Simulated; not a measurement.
# Pt4In2Sr4, a composed functional: a self-consistent calculation at fixed positions

Program: an electronic-structure code (development build), plane waves with its own PAW datasets. The cell is a crystal's, with a point defect. It was generated, and needn't be a real material.

## Input

Lengths are in Å, energies in eV and positions fractional. Keys for the starting density, mixing and convergence are left out.

```yaml
crystal:
  lattice:
    - [5.25628, 2.998737, 0.053992]
    - [5.325567, -3.117508, 0.050813]
    - [1.867063, -0.026173, -7.887384]
  atoms:
    - { symbol: Pt, position: [0.285366, 0.976607, 0.003774] }
    - { symbol: Pt, position: [0.017552, 0.700864, 0.521214] }
    - { symbol: Pt, position: [0.721825, 0.029416, 0.01989] }
    - { symbol: In, position: [0.968839, 0.30776, 0.516965] }
    - { symbol: Pt, position: [0.079391, 0.934401, 0.750758] }
    - { symbol: In, position: [0.867091, 0.142649, 0.229424] }
    - { symbol: Sr, position: [0.493523, 0.225943, 0.638845] }
    - { symbol: Sr, position: [0.840291, 0.472566, 0.832272] }
    - { symbol: Sr, position: [0.495914, 0.837561, 0.326664] }
    - { symbol: Sr, position: [0.236783, 0.506298, 0.140828] }
kpoints:
  mp_grid: { grid: [4, 4, 3], shift: [0.0, 0.0, 0.5] }
magnetization:
  spin_polarized: false
scf:
  occupations: { method: cold, width: 0.0807 }
  lower_state_search: "off"
hamiltonian:
  pseudopotentials: { kind: paw }
  xc: { exchange: r2scan, correlation: pbe }
basis:
  ecutwfc: 500
```

## Result

- Free energy: -75586.2353 eV per cell, -7558.6235 eV per atom (its zero depends on the PAW datasets)
- Energy extrapolated to zero smearing: -75586.2348 eV per cell
- Valence electrons: 138
- k-points at the start of the run: 26
- Spin: not polarised

Electrons near each atom are the smooth valence density's integral over a sphere (radii in Å: Pt 1.40, In 1.40, Sr 1.40). The spheres may overlap, only waves up to 11 Å⁻¹ are summed, and the values aren't ionic charges.

| Atom | Electrons |
|---|---|
| Pt 1 | 17.02 |
| Pt 2 | 17.04 |
| Pt 3 | 17.13 |
| In 4 | 11.78 |
| Pt 5 | 17.02 |
| In 6 | 11.70 |
| Sr 7 | 8.06 |
| Sr 8 | 8.15 |
| Sr 9 | 8.10 |
| Sr 10 | 8.06 |

Long-wave Fourier components of the smooth valence density, as its integral over the cell times exp(-iG·r), in electrons:

| h k l | d, Å | Re | Im |
|---|---|---|---|
| 0 0 1 | 7.905 | 6.69 | 5.74 |
| 0 1 0 | 5.311 | 32.7 | -0.21 |
| 1 0 0 | 5.212 | 29.9 | -0.45 |
| 1 1 0 | 5.160 | 11.7 | 3.84 |
| 1 1 1 | 4.837 | 7.70 | -0.79 |
| 0 1 1 | 4.664 | 24.4 | -3.65 |
| 1 0 1 | 4.590 | -13.8 | 12.4 |
| 0 1 -1 | 4.192 | 29.9 | -5.53 |
| 1 0 -1 | 4.146 | -24.2 | -12.9 |
| 0 0 2 | 3.953 | 17.2 | -13.6 |
| 1 1 -1 | 3.941 | 3.74 | -8.07 |
| 1 1 2 | 3.537 | 0.30 | 4.11 |
| 0 1 2 | 3.361 | -5.89 | 2.25 |
| 1 0 2 | 3.331 | -3.87 | -3.94 |

This state isn't known to be the ground state.
